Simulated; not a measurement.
# DyH, PBE: a self-consistent calculation at fixed positions

Program: an electronic-structure code (development build), plane waves with its own PAW datasets. The cell is a known structure type with other elements put in, at an estimated volume. It was generated, and needn't be a real material.

## Input

Lengths are in Å, energies in eV and positions fractional. Keys for the starting density, mixing and convergence are left out.

```yaml
crystal:
  lattice:
    - [0.0, 2.401641, 2.401641]
    - [2.401641, 0.0, 2.401641]
    - [2.401641, 2.401641, 0.0]
  atoms:
    - { symbol: Dy, position: [0.0, 0.0, 0.0] }
    - { symbol: H, position: [0.5, 0.5, 0.5] }
kpoints:
  mp_grid: { grid: [6, 6, 6], shift: [0.0, 0.0, 0.0] }
magnetization:
  spin_polarized: false
scf:
  occupations: { method: fermi_dirac }
  lower_state_search: "off"
hamiltonian:
  pseudopotentials: { kind: paw }
  xc: pbe
basis:
  ecutwfc: 420
```

## Result

- Free energy: -10618.5558 eV per cell, -5309.2779 eV per atom (its zero depends on the PAW datasets)
- Energy extrapolated to zero smearing: -10618.2281 eV per cell
- Valence electrons: 21
- k-points at the start of the run: 16
- Spin: not polarised

Electrons near each atom are the smooth valence density's integral over a sphere (radii in Å: Dy 1.40, H 0.66). The spheres may overlap, only waves up to 11 Å⁻¹ are summed, and the values aren't ionic charges.

| Atom | Electrons |
|---|---|
| Dy 1 | 18.07 |
| H 2 | 0.66 |

Long-wave Fourier components of the smooth valence density, as its integral over the cell times exp(-iG·r), in electrons:

| h k l | d, Å | Re | Im |
|---|---|---|---|
| 0 1 0 | 2.773 | 11.3 | 0.00 |
| 1 0 0 | 2.773 | 11.3 | 0.00 |
| 1 1 1 | 2.773 | 11.3 | 0.00 |
| 0 0 1 | 2.773 | 11.3 | 0.00 |
| 0 1 1 | 2.402 | 11.1 | 0.00 |
| 1 0 1 | 2.402 | 11.1 | 0.00 |
| 1 1 0 | 2.402 | 11.1 | 0.00 |
| 1 2 1 | 1.698 | 7.23 | 0.00 |
| 2 1 1 | 1.698 | 7.23 | 0.00 |
| 0 1 -1 | 1.698 | 7.23 | 0.00 |
| 1 0 -1 | 1.698 | 7.23 | 0.00 |
| 1 1 2 | 1.698 | 7.23 | 0.00 |
| 1 -1 0 | 1.698 | 7.23 | 0.00 |
| 2 2 1 | 1.448 | 4.89 | 0.00 |

This state isn't known to be the ground state.
